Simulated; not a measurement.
# TlBi2Cl6, a composed functional: a self-consistent calculation at fixed positions

Program: an electronic-structure code (development build), plane waves with its own PAW datasets. The cell is a known structure type with other elements put in, at an estimated volume. It was generated, and needn't be a real material.

## Input

Lengths are in Å, energies in eV and positions fractional. Keys for the starting density, mixing and convergence are left out.

```yaml
crystal:
  lattice:
    - [0.0, 4.818385, 4.818385]
    - [4.818385, 0.0, 4.818385]
    - [4.818385, 4.818385, 0.0]
  atoms:
    - { symbol: Tl, position: [0.0, 0.0, 0.0] }
    - { symbol: Bi, position: [0.25, 0.25, 0.25] }
    - { symbol: Bi, position: [0.75, 0.75, 0.75] }
    - { symbol: Cl, position: [0.76, 0.24, 0.24] }
    - { symbol: Cl, position: [0.24, 0.76, 0.24] }
    - { symbol: Cl, position: [0.24, 0.76, 0.76] }
    - { symbol: Cl, position: [0.76, 0.24, 0.76] }
    - { symbol: Cl, position: [0.24, 0.24, 0.76] }
    - { symbol: Cl, position: [0.76, 0.76, 0.24] }
kpoints:
  mp_grid: { grid: [3, 3, 3], shift: [0.0, 0.0, 0.0] }
magnetization:
  spin_polarized: false
scf:
  occupations: { method: fermi_dirac }
  lower_state_search: "off"
hamiltonian:
  pseudopotentials: { kind: paw }
  xc: { exchange: { slater: 0.13, rpw86: 0.87 }, correlation: vwn5 }
basis:
  ecutwfc: 420
```

## Result

- Free energy: -43220.7711 eV per cell, -4802.3079 eV per atom (its zero depends on the PAW datasets)
- Energy extrapolated to zero smearing: -43220.6221 eV per cell
- Valence electrons: 85
- k-points at the start of the run: 4
- Spin: not polarised

Electrons near each atom are the smooth valence density's integral over a sphere (radii in Å: Tl 1.40, Bi 1.40, Cl 1.28). The spheres may overlap, only waves up to 11 Å⁻¹ are summed, and the values aren't ionic charges.

| Atom | Electrons |
|---|---|
| Tl 1 | 11.95 |
| Bi 2 | 12.50 |
| Bi 3 | 12.50 |
| Cl 4 | 6.32 |
| Cl 5 | 6.32 |
| Cl 6 | 6.32 |
| Cl 7 | 6.32 |
| Cl 8 | 6.32 |
| Cl 9 | 6.32 |

Long-wave Fourier components of the smooth valence density, as its integral over the cell times exp(-iG·r), in electrons:

| h k l | d, Å | Re | Im |
|---|---|---|---|
| 0 0 1 | 5.564 | 12.5 | 0.00 |
| 0 1 0 | 5.564 | 12.5 | 0.00 |
| 1 0 0 | 5.564 | 12.5 | 0.00 |
| 1 1 1 | 5.564 | 12.5 | 0.00 |
| 0 1 1 | 4.818 | -1.59 | 0.00 |
| 1 0 1 | 4.818 | -1.59 | 0.00 |
| 1 1 0 | 4.818 | -1.59 | 0.00 |
| 1 2 1 | 3.407 | 17.2 | 0.00 |
| 2 1 1 | 3.407 | 17.2 | 0.00 |
| 0 1 -1 | 3.407 | 17.2 | 0.00 |
| 1 0 -1 | 3.407 | 17.2 | 0.00 |
| 1 1 2 | 3.407 | 17.2 | 0.00 |
| 1 -1 0 | 3.407 | 17.2 | 0.00 |
| 0 1 2 | 2.906 | 6.23 | 0.00 |

This state isn't known to be the ground state.
